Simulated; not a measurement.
# InAgCe, revPBE: a self-consistent calculation at fixed positions

Program: an electronic-structure code (development build), plane waves with its own PAW datasets. The cell is a crystal's, with a point defect. It was generated, and needn't be a real material.

## Input

Lengths are in Å, energies in eV and positions fractional. Keys for the starting density, mixing and convergence are left out.

```yaml
crystal:
  lattice:
    - [0.004931, 3.583602, 3.59403]
    - [3.558104, 0.000219, 3.598742]
    - [3.539083, 3.569294, 0.01924]
  atoms:
    - { symbol: In, position: [0.497221, 0.506597, 0.460587] }
    - { symbol: Ag, position: [0.688577, 0.747196, 0.819721] }
    - { symbol: Ce, position: [0.972448, 0.052092, 0.951223] }
kpoints:
  mp_grid: { grid: [5, 4, 5], shift: [0.5, 0.0, 0.0] }
magnetization:
  spin_polarized: false
scf:
  occupations: { method: fermi_dirac }
  lower_state_search: "off"
hamiltonian:
  pseudopotentials: { kind: paw }
  xc: revpbe
basis:
  ecutwfc: 420
```

## Result

- Free energy: -19782.9059 eV per cell, -6594.3020 eV per atom (its zero depends on the PAW datasets)
- Energy extrapolated to zero smearing: -19782.7543 eV per cell
- Valence electrons: 44
- k-points at the start of the run: 51
- Spin: not polarised

Electrons near each atom are the smooth valence density's integral over a sphere (radii in Å: In 1.40, Ag 1.40, Ce 1.40). The spheres may overlap, only waves up to 11 Å⁻¹ are summed, and the values aren't ionic charges.

| Atom | Electrons |
|---|---|
| In 1 | 11.45 |
| Ag 2 | 18.17 |
| Ce 3 | 9.27 |

Long-wave Fourier components of the smooth valence density, as the integral over the cell of the density times exp(-iG·r), in electrons:

| h k l | d, Å | Re | Im |
|---|---|---|---|
| 1 1 1 | 4.131 | -3.01 | -16.2 |
| 0 1 0 | 4.131 | -3.30 | 13.3 |
| 1 0 0 | 4.124 | -8.44 | 15.0 |
| 0 0 1 | 4.102 | 3.79 | 13.4 |
| 1 1 0 | 3.587 | 1.49 | -6.65 |
| 1 0 1 | 3.576 | -0.54 | 5.69 |
| 0 1 1 | 3.546 | 1.39 | 7.36 |
| 2 1 1 | 2.538 | 19.6 | 6.34 |
| 1 2 1 | 2.530 | 20.4 | 0.40 |
| 0 1 -1 | 2.527 | 18.5 | 1.04 |
| 1 -1 0 | 2.523 | 19.3 | 5.84 |
| 1 0 -1 | 2.513 | 16.7 | 6.07 |
| 1 1 2 | 2.513 | 18.2 | -0.63 |
| 2 2 1 | 2.166 | -6.36 | 7.44 |

This state isn't known to be the ground state. Spin polarisation was switched off, and a magnetic state may lie much lower.
